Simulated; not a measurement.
# Sm3In3Mg3, PBE: a self-consistent calculation at fixed positions

Program: an electronic-structure code (development build), plane waves with its own PAW datasets. The cell is strained, with displaced atoms. It was generated, and needn't be a real material.

## Input

Lengths are in Å, energies in eV and positions fractional. Keys for the starting density, mixing and convergence are left out.

```yaml
crystal:
  lattice:
    - [3.723353, 6.516284, 0.019131]
    - [-3.778611, 6.548187, -0.014707]
    - [0.020904, 0.001578, 4.64301]
  atoms:
    - { symbol: Sm, position: [0.574028, 0.451365, 0.008109] }
    - { symbol: Sm, position: [0.446746, 0.984738, 0.99181] }
    - { symbol: Sm, position: [0.008251, 0.549414, 0.991627] }
    - { symbol: In, position: [0.003768, 0.01487, 0.03656] }
    - { symbol: Mg, position: [0.24206, 0.753005, 0.50224] }
    - { symbol: Mg, position: [0.768649, 0.987266, 0.502131] }
    - { symbol: Mg, position: [0.004477, 0.226203, 0.509484] }
    - { symbol: In, position: [0.321223, 0.344417, 0.474282] }
    - { symbol: In, position: [0.677416, 0.672118, 0.511045] }
kpoints:
  mp_grid: { grid: [3, 3, 4], shift: [0.0, 0.0, 0.0] }
magnetization:
  spin_polarized: false
scf:
  occupations: { method: fermi_dirac }
  lower_state_search: "off"
hamiltonian:
  pseudopotentials: { kind: paw }
  xc: pbe
basis:
  ecutwfc: 420
```

## Result

- Free energy: -47287.7998 eV per cell, -5254.2000 eV per atom (its zero depends on the PAW datasets)
- Energy extrapolated to zero smearing: -47286.5539 eV per cell
- Valence electrons: 117
- k-points at the start of the run: 19
- Spin: not polarised

Electrons near each atom are the smooth valence density's integral over a sphere (radii in Å: Sm 1.40, In 1.40, Mg 1.40). The spheres may overlap, only waves up to 11 Å⁻¹ are summed, and the values aren't ionic charges.

| Atom | Electrons |
|---|---|
| Sm 1 | 13.69 |
| Sm 2 | 13.69 |
| Sm 3 | 13.71 |
| In 4 | 11.63 |
| Mg 5 | 8.99 |
| Mg 6 | 8.98 |
| Mg 7 | 9.03 |
| In 8 | 11.64 |
| In 9 | 11.71 |

Long-wave Fourier components of the smooth valence density, as its integral over the cell times exp(-iG·r), in electrons:

| h k l | d, Å | Re | Im |
|---|---|---|---|
| 1 1 0 | 6.532 | -2.38 | -3.45 |
| 0 1 0 | 6.529 | -2.31 | 1.75 |
| 1 0 0 | 6.482 | 0.52 | 0.32 |
| 0 0 1 | 4.643 | 0.34 | -1.89 |
| 0 1 -1 | 3.797 | 1.44 | -0.21 |
| 1 0 1 | 3.789 | -2.70 | 0.01 |
| 1 1 1 | 3.786 | 2.42 | -7.12 |
| 1 1 -1 | 3.783 | -1.27 | -0.99 |
| 1 2 0 | 3.780 | 7.82 | -3.52 |
| 0 1 1 | 3.771 | -2.60 | -1.89 |
| 1 0 -1 | 3.760 | 0.25 | 1.43 |
| 2 1 0 | 3.752 | 10.1 | 1.13 |
| 1 -1 0 | 3.751 | 9.43 | 4.04 |
| 2 2 0 | 3.266 | 16.2 | -4.06 |

This state isn't known to be the ground state.
